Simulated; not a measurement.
# I8, a composed functional: a self-consistent calculation at fixed positions

Program: an electronic-structure code (development build), plane waves with its own PAW datasets. The cell is strained, with displaced atoms. It was generated, and needn't be a real material.

## Input

Lengths are in Å, energies in eV and positions fractional. Keys for the starting density, mixing and convergence are left out.

```yaml
crystal:
  lattice:
    - [3.572798, 7.066043, -0.048349]
    - [3.414096, -2.274625, -0.017462]
    - [0.068959, 0.032265, -9.511622]
  atoms:
    - { symbol: I, position: [0.074243, 0.935193, 0.886553] }
    - { symbol: I, position: [0.561964, 0.417475, 0.874868] }
    - { symbol: I, position: [0.169841, 0.844304, 0.379245] }
    - { symbol: I, position: [0.678496, 0.316472, 0.385881] }
    - { symbol: I, position: [0.421452, 0.585366, 0.117965] }
    - { symbol: I, position: [0.924153, 0.080795, 0.117096] }
    - { symbol: I, position: [0.330805, 0.665499, 0.622742] }
    - { symbol: I, position: [0.832699, 0.163902, 0.611977] }
kpoints:
  mp_grid: { grid: [3, 5, 2], shift: [0.5, 0.0, 0.5] }
magnetization:
  spin_polarized: false
scf:
  occupations: { method: cold, width: 0.0324 }
  lower_state_search: "off"
hamiltonian:
  pseudopotentials: { kind: paw }
  xc: { exchange: r2scan, correlation: pbe }
basis:
  ecutwfc: 500
```

## Result

- Free energy: -60220.0900 eV per cell, -7527.5113 eV per atom (its zero depends on the PAW datasets)
- Energy extrapolated to zero smearing: -60220.0900 eV per cell
- Valence electrons: 136
- k-points at the start of the run: 15
- Spin: not polarised

Electrons near each atom are the smooth valence density's integral over a sphere (radii in Å: I 1.40). The spheres may overlap, only waves up to 11 Å⁻¹ are summed, and the values aren't ionic charges.

| Atom | Electrons |
|---|---|
| I 1 | 15.08 |
| I 2 | 15.03 |
| I 3 | 15.00 |
| I 4 | 15.07 |
| I 5 | 15.03 |
| I 6 | 15.07 |
| I 7 | 15.00 |
| I 8 | 15.06 |

Long-wave Fourier components of the smooth valence density, as its integral over the cell times exp(-iG·r), in electrons:

| h k l | d, Å | Re | Im |
|---|---|---|---|
| 0 0 1 | 9.511 | -0.29 | 0.22 |
| 1 0 0 | 7.861 | 0.54 | -1.06 |
| 1 0 1 | 6.100 | 0.41 | -4.33 |
| 1 0 -1 | 6.019 | -1.05 | -0.33 |
| 0 0 2 | 4.755 | 9.63 | 0.02 |
| 1 0 2 | 4.093 | 2.35 | 1.64 |
| 0 1 0 | 4.073 | 2.79 | -1.88 |
| 1 0 -2 | 4.045 | 1.96 | 1.58 |
| 2 0 0 | 3.930 | 2.97 | 2.78 |
| 1 -1 0 | 3.807 | 2.67 | 2.60 |
| 0 1 1 | 3.758 | 0.00 | -0.82 |
| 0 1 -1 | 3.731 | -0.80 | 2.91 |
| 2 0 1 | 3.650 | 38.2 | 3.09 |
| 2 0 -1 | 3.615 | 40.6 | -1.85 |

This state isn't known to be the ground state.
